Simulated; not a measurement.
# Te2ClIn, Hartree-Fock: a self-consistent calculation at fixed positions

Program: an electronic-structure code (development build), plane waves with its own PAW datasets. The cell is a known structure type with other elements put in, at an estimated volume. It was generated, and needn't be a real material.

## Input

Lengths are in Å, energies in eV and positions fractional. Keys for the starting density, mixing and convergence are left out.

```yaml
crystal:
  lattice:
    - [2.19708, 3.805452, 0.0]
    - [-2.19708, 3.805452, 0.0]
    - [0.0, -2.536965, 7.713534]
  atoms:
    - { symbol: Te, position: [0.243, 0.243, 0.729] }
    - { symbol: Te, position: [0.757, 0.757, 0.271] }
    - { symbol: Cl, position: [0.5, 0.5, 0.5] }
    - { symbol: In, position: [0.0, 0.0, 0.0] }
kpoints:
  mp_grid: { grid: [3, 3, 2], shift: [0, 0, 0] }
magnetization:
  spin_polarized: false
scf:
  occupations: { method: fermi_dirac, width: 0.0602 }
hamiltonian:
  pseudopotentials: { kind: paw }
  xc: hf
basis:
  ecutwfc: 420
```

## Result

The hybrid ran on the mesh above. Its free energy and density were then corrected to a 5×5×3 mesh, by adding the change that a PBE run showed between the two meshes.

- Free energy: -20436.6886 eV per cell, -5109.1721 eV per atom (its zero depends on the PAW datasets)
- Valence electrons: 52
- k-points at the start of the run: 8
- Spin: not polarised

Electrons near each atom are the smooth valence density's integral over a sphere (radii in Å: Te 1.40, Cl 1.28, In 1.40). The spheres may overlap, only waves up to 11 Å⁻¹ are summed, and the values aren't ionic charges.

| Atom | Electrons |
|---|---|
| Te 1 | 13.79 |
| Te 2 | 13.79 |
| Cl 3 | 6.17 |
| In 4 | 11.02 |

Long-wave Fourier components of the smooth valence density, as its integral over the cell times exp(-iG·r), in electrons:

| h k l | d, Å | Re | Im |
|---|---|---|---|
| 0 0 1 | 7.713 | 1.50 | 0.00 |
| 0 0 2 | 3.857 | -8.03 | 0.00 |
| 0 1 0 | 3.755 | 5.21 | 0.00 |
| 1 0 0 | 3.755 | 5.21 | 0.00 |
| 1 1 -1 | 3.755 | 5.18 | 0.00 |
| 1 0 -1 | 3.615 | -8.49 | 0.00 |
| 0 1 -1 | 3.615 | -8.49 | 0.00 |
| 1 1 0 | 3.615 | -8.33 | 0.00 |
| 1 0 1 | 3.179 | 30.8 | 0.00 |
| 1 1 -2 | 3.179 | 30.8 | 0.00 |
| 0 1 1 | 3.179 | 30.8 | 0.00 |
| 0 1 -2 | 2.939 | 7.82 | 0.00 |
| 1 0 -2 | 2.939 | 7.82 | 0.00 |
| 1 1 1 | 2.939 | 7.74 | 0.00 |

This state isn't known to be the ground state.
